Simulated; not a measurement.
# O6WBa2Ni, RPBE +U: a self-consistent calculation at fixed positions

Program: an electronic-structure code (development build), plane waves with its own PAW datasets. The cell is a slab in vacuum. It was generated, and needn't be a real material.

## Input

Lengths are in Å, energies in eV and positions fractional. Keys for the starting density, mixing and convergence are left out.

```yaml
crystal:
  lattice:
    - [6.134303, 0.0, 0.0]
    - [0.533683, 8.523798, 0.0]
    - [0.0, 0.0, 18.56192054]
  atoms:
    - { symbol: O, position: [0.389094, 0.608072, 0.53509465] }
    - { symbol: O, position: [0.097671, 0.888869, 0.45943996] }
    - { symbol: O, position: [0.387722, 0.155621, 0.54046449] }
    - { symbol: O, position: [0.1606, 0.385598, 0.45792675] }
    - { symbol: O, position: [0.615174, 0.37968, 0.47408326] }
    - { symbol: O, position: [0.663349, 0.880145, 0.46131345] }
    - { symbol: W, position: [0.378522, 0.407181, 0.54207325], spin: 1.0 }
    - { symbol: Ba, position: [0.870601, 0.638117, 0.53327599] }
    - { symbol: Ba, position: [0.898603, 0.136078, 0.54030706] }
    - { symbol: Ni, position: [0.392513, 0.872054, 0.53479703], spin: -2.0 }
kpoints:
  mp_grid: { grid: [3, 2, 1], shift: [0.5, 0.0, 0.0] }
magnetization:
  spin_polarized: true
scf:
  occupations: { method: fermi_dirac, width: 0.0384 }
hamiltonian:
  pseudopotentials: { kind: paw }
  xc: rpbe
  hubbard:
    projectors: all-electron-ortho-atomic
    sites:
      - { species: Ni, l: d, u_eff: 3.48 }
      - { species: O, l: p, u_eff: 6.04 }
efield:
  axis: 3
  dipole_correction: true
basis:
  ecutwfc: 420
```

## Result

- Free energy: -31556.4362 eV per cell, -3155.6436 eV per atom (its zero depends on the PAW datasets)
- Energy extrapolated to zero smearing: -31556.4356 eV per cell
- Valence electrons: 88
- k-points at the start of the run: 4
- Spin: collinear
- Total spin moment of the cell: about 0.0 μB

Electrons near each atom are the smooth valence density's integral over a sphere (radii in Å: O 0.95, W 1.40, Ba 1.40, Ni 1.38). The spheres may overlap, only waves up to 11 Å⁻¹ are summed, and the values aren't ionic charges. The spin moments are the program's own, from other spheres that don't overlap.

| Atom | Electrons | Spin moment, μB |
|---|---|---|
| O 1 | 5.85 | -0.03 |
| O 2 | 5.35 | 0.84 |
| O 3 | 5.58 | 0.04 |
| O 4 | 5.43 | -0.63 |
| O 5 | 5.62 | 0.27 |
| O 6 | 5.37 | -0.83 |
| W 7 | 12.88 | 0.23 |
| Ba 8 | 7.29 | 0.02 |
| Ba 9 | 7.27 | 0.01 |
| Ni 10 | 16.98 | -1.00 |

Long-wave Fourier components of the smooth valence density, as its integral over the cell times exp(-iG·r), in electrons:

| h k l | d, Å | Re | Im |
|---|---|---|---|
| 0 0 1 | 18.562 | -84.2 | 8.80 |
| 0 0 2 | 9.281 | 73.6 | -15.9 |
| 0 1 0 | 8.524 | 0.45 | 4.07 |
| 0 1 1 | 7.746 | -0.41 | -4.60 |
| 0 1 -1 | 7.746 | -0.70 | -3.72 |
| 0 1 2 | 6.278 | 0.80 | 4.90 |
| 0 1 -2 | 6.278 | 0.72 | 3.79 |
| 0 0 3 | 6.187 | -58.4 | 20.5 |
| 1 0 0 | 6.122 | -19.1 | -15.9 |
| 1 0 1 | 5.814 | 22.4 | 9.89 |
| 1 0 -1 | 5.814 | 14.7 | 20.5 |
| 1 1 0 | 5.127 | 1.22 | -1.28 |
| 1 0 2 | 5.111 | -24.2 | -3.26 |
| 1 0 -2 | 5.111 | -9.76 | -23.3 |

This state isn't known to be the ground state.
